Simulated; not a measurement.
# AgY, PBE with spin-orbit coupling: a self-consistent calculation at fixed positions

Program: an electronic-structure code (development build), plane waves with its own PAW datasets. The cell matches entry 1509564 of the Crystallography Open Database, at 0.994 times its volume per atom.

## Input

Lengths are in Å, energies in eV and positions fractional. Keys for the starting density, mixing and convergence are left out.

```yaml
crystal:
  lattice:
    - [3.603244, 0.0, 0.0]
    - [0.0, 3.603244, 0.0]
    - [0.0, 0.0, 3.603244]
  atoms:
    - { symbol: Ag, position: [0.0, 0.0, 0.0] }
    - { symbol: "Y", position: [0.5, 0.5, 0.5] }
kpoints:
  mp_grid: { grid: [5, 5, 5], shift: [0.5, 0.5, 0.5] }
magnetization:
  noncollinear: true
  spin_orbit: true
scf:
  occupations: { method: fermi_dirac }
hamiltonian:
  pseudopotentials: { kind: paw_fr }
  xc: pbe
basis:
  ecutwfc: 420
```

## Result

- Free energy: -11442.9678 eV per cell, -5721.4839 eV per atom (its zero depends on the PAW datasets)
- Energy extrapolated to zero smearing: -11442.9348 eV per cell
- Valence electrons: 30
- k-points at the start of the run: 10
- Spin: spinor wavefunctions, with every site's spin moment under 0.01 μB

Electrons near each atom are the smooth valence density's integral over a sphere (radii in Å: Ag 1.40, Y 1.40). The spheres may overlap, only waves up to 11 Å⁻¹ are summed, and the values aren't ionic charges.

| Atom | Electrons |
|---|---|
| Ag 1 | 18.14 |
| Y 2 | 8.85 |

Long-wave Fourier components of the smooth valence density, as its integral over the cell times exp(-iG·r), in electrons:

| h k l | d, Å | Re | Im |
|---|---|---|---|
| 0 0 1 | 3.603 | 7.92 | 0.00 |
| 0 1 0 | 3.603 | 7.92 | 0.00 |
| 1 0 0 | 3.603 | 7.92 | 0.00 |
| 0 1 1 | 2.548 | 15.2 | 0.00 |
| 0 1 -1 | 2.548 | 15.2 | 0.00 |
| 1 0 1 | 2.548 | 15.2 | 0.00 |
| 1 0 -1 | 2.548 | 15.2 | 0.00 |
| 1 1 0 | 2.548 | 15.2 | 0.00 |
| 1 -1 0 | 2.548 | 15.2 | 0.00 |
| 1 1 1 | 2.080 | 5.56 | 0.00 |
| 1 1 -1 | 2.080 | 5.56 | 0.00 |
| 1 -1 1 | 2.080 | 5.56 | 0.00 |
| 1 -1 -1 | 2.080 | 5.56 | 0.00 |
| 0 0 2 | 1.802 | 9.33 | 0.00 |

This state isn't known to be the ground state.
